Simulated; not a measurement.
# TmPd3, PBE: a self-consistent calculation at fixed positions

Program: an electronic-structure code (development build), plane waves with its own PAW datasets. The cell matches entry 1522421 of the Crystallography Open Database, at 1.043 times its volume per atom.

## Input

Lengths are in Å, energies in eV and positions fractional. Keys for the starting density, mixing and convergence are left out.

```yaml
crystal:
  lattice:
    - [4.11250085, 0.0, 0.0]
    - [0.0, 4.11250085, 0.0]
    - [0.0, 0.0, 4.11250085]
  atoms:
    - { symbol: Tm, position: [0.0, 0.0, 0.0], spin: 2.0 }
    - { symbol: Pd, position: [0.0, 0.5, 0.5], spin: 1.0 }
    - { symbol: Pd, position: [0.5, 0.0, 0.5], spin: 1.0 }
    - { symbol: Pd, position: [0.5, 0.5, 0.0], spin: 1.0 }
kpoints:
  mp_grid: { grid: [5, 5, 5], shift: [0.5, 0.5, 0.5] }
magnetization:
  spin_polarized: true
scf:
  occupations: { method: fermi_dirac, width: 0.0178 }
hamiltonian:
  pseudopotentials: { kind: paw }
  xc: pbe
basis:
  ecutwfc: 420
```

## Result

- Free energy: -33832.9081 eV per cell, -8458.2270 eV per atom (its zero depends on the PAW datasets)
- Energy extrapolated to zero smearing: -33832.9035 eV per cell
- Valence electrons: 77
- k-points at the start of the run: 63 (the crystal's symmetry wasn't imposed)
- Spin: collinear
- Total spin moment of the cell: about 1.6 μB

Electrons near each atom are the smooth valence density's integral over a sphere (radii in Å: Tm 1.40, Pd 1.40). The spheres may overlap, only waves up to 11 Å⁻¹ are summed, and the values aren't ionic charges. The spin moments are the program's own, from other spheres that don't overlap.

| Atom | Electrons | Spin moment, μB |
|---|---|---|
| Tm 1 | 20.95 | 1.60 |
| Pd 2 | 17.30 | 0.02 |
| Pd 3 | 17.30 | 0.03 |
| Pd 4 | 17.30 | 0.02 |

Long-wave Fourier components of the smooth valence density, as its integral over the cell times exp(-iG·r), in electrons:

| h k l | d, Å | Re | Im |
|---|---|---|---|
| 0 0 1 | 4.112 | 4.09 | 0.00 |
| 0 1 0 | 4.112 | 4.08 | 0.00 |
| 1 0 0 | 4.112 | 4.09 | 0.00 |
| 0 1 1 | 2.908 | 4.04 | 0.00 |
| 0 1 -1 | 2.908 | 4.04 | 0.00 |
| 1 0 1 | 2.908 | 4.03 | 0.00 |
| 1 0 -1 | 2.908 | 4.04 | 0.00 |
| 1 1 0 | 2.908 | 4.04 | 0.00 |
| 1 -1 0 | 2.908 | 4.04 | 0.00 |
| 1 1 1 | 2.374 | 41.2 | 0.00 |
| 1 1 -1 | 2.374 | 41.3 | 0.00 |
| 1 -1 1 | 2.374 | 41.2 | 0.00 |
| 1 -1 -1 | 2.374 | 41.3 | 0.00 |
| 0 0 2 | 2.056 | 35.0 | 0.00 |

This state isn't known to be the ground state. An open f shell has many self-consistent states, and a run often ends in a higher one.
